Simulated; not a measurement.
# Os4Bi2, a composed functional: a self-consistent calculation at fixed positions

Program: an electronic-structure code (development build), plane waves with its own PAW datasets. The cell is a known structure type with other elements put in, at an estimated volume. It was generated, and needn't be a real material.

## Input

Lengths are in Å, energies in eV and positions fractional. Keys for the starting density, mixing and convergence are left out.

```yaml
crystal:
  lattice:
    - [0.0, 3.966905, 3.966905]
    - [3.966905, 0.0, 3.966905]
    - [3.966905, 3.966905, 0.0]
  atoms:
    - { symbol: Os, position: [0.625, 0.625, 0.625] }
    - { symbol: Os, position: [0.125, 0.625, 0.625] }
    - { symbol: Os, position: [0.625, 0.625, 0.125] }
    - { symbol: Os, position: [0.625, 0.125, 0.625] }
    - { symbol: Bi, position: [0.0, 0.0, 0.0] }
    - { symbol: Bi, position: [0.25, 0.25, 0.25] }
kpoints:
  mp_grid: { grid: [4, 4, 4], shift: [0.0, 0.0, 0.0] }
magnetization:
  spin_polarized: false
scf:
  occupations: { method: fermi_dirac }
  lower_state_search: "off"
hamiltonian:
  pseudopotentials: { kind: paw }
  xc:
    exchange: { pbe: { weight: 1.0, kappa: 0.886, mu: 0.2089 } }
    correlation: pbesol
basis:
  ecutwfc: 420
```

## Result

- Free energy: -70331.5020 eV per cell, -11721.9170 eV per atom (its zero depends on the PAW datasets)
- Energy extrapolated to zero smearing: -70331.3303 eV per cell
- Valence electrons: 94
- k-points at the start of the run: 8
- Spin: not polarised

Electrons near each atom are the smooth valence density's integral over a sphere (radii in Å: Os 1.40, Bi 1.40). The spheres may overlap, only waves up to 11 Å⁻¹ are summed, and the values aren't ionic charges.

| Atom | Electrons |
|---|---|
| Os 1 | 14.64 |
| Os 2 | 14.64 |
| Os 3 | 14.64 |
| Os 4 | 14.64 |
| Bi 5 | 12.69 |
| Bi 6 | 12.69 |

Long-wave Fourier components of the smooth valence density, as its integral over the cell times exp(-iG·r), in electrons:

| h k l | d, Å | Re | Im |
|---|---|---|---|
| 0 0 1 | 4.581 | -6.49 | 6.49 |
| 0 1 0 | 4.581 | -6.49 | 6.49 |
| 1 0 0 | 4.581 | -6.49 | 6.49 |
| 1 1 1 | 4.581 | -6.49 | -6.49 |
| 1 2 1 | 2.805 | 14.5 | 0.00 |
| 2 1 1 | 2.805 | 14.5 | 0.00 |
| 0 1 -1 | 2.805 | 14.5 | 0.00 |
| 1 0 -1 | 2.805 | 14.5 | 0.00 |
| 1 1 2 | 2.805 | 14.5 | 0.00 |
| 1 -1 0 | 2.805 | 14.5 | 0.00 |
| 1 1 -1 | 2.392 | 15.6 | -15.6 |
| 1 2 0 | 2.392 | 15.6 | 15.6 |
| 1 2 2 | 2.392 | 15.6 | -15.6 |
| 2 1 0 | 2.392 | 15.6 | 15.6 |

This state isn't known to be the ground state.
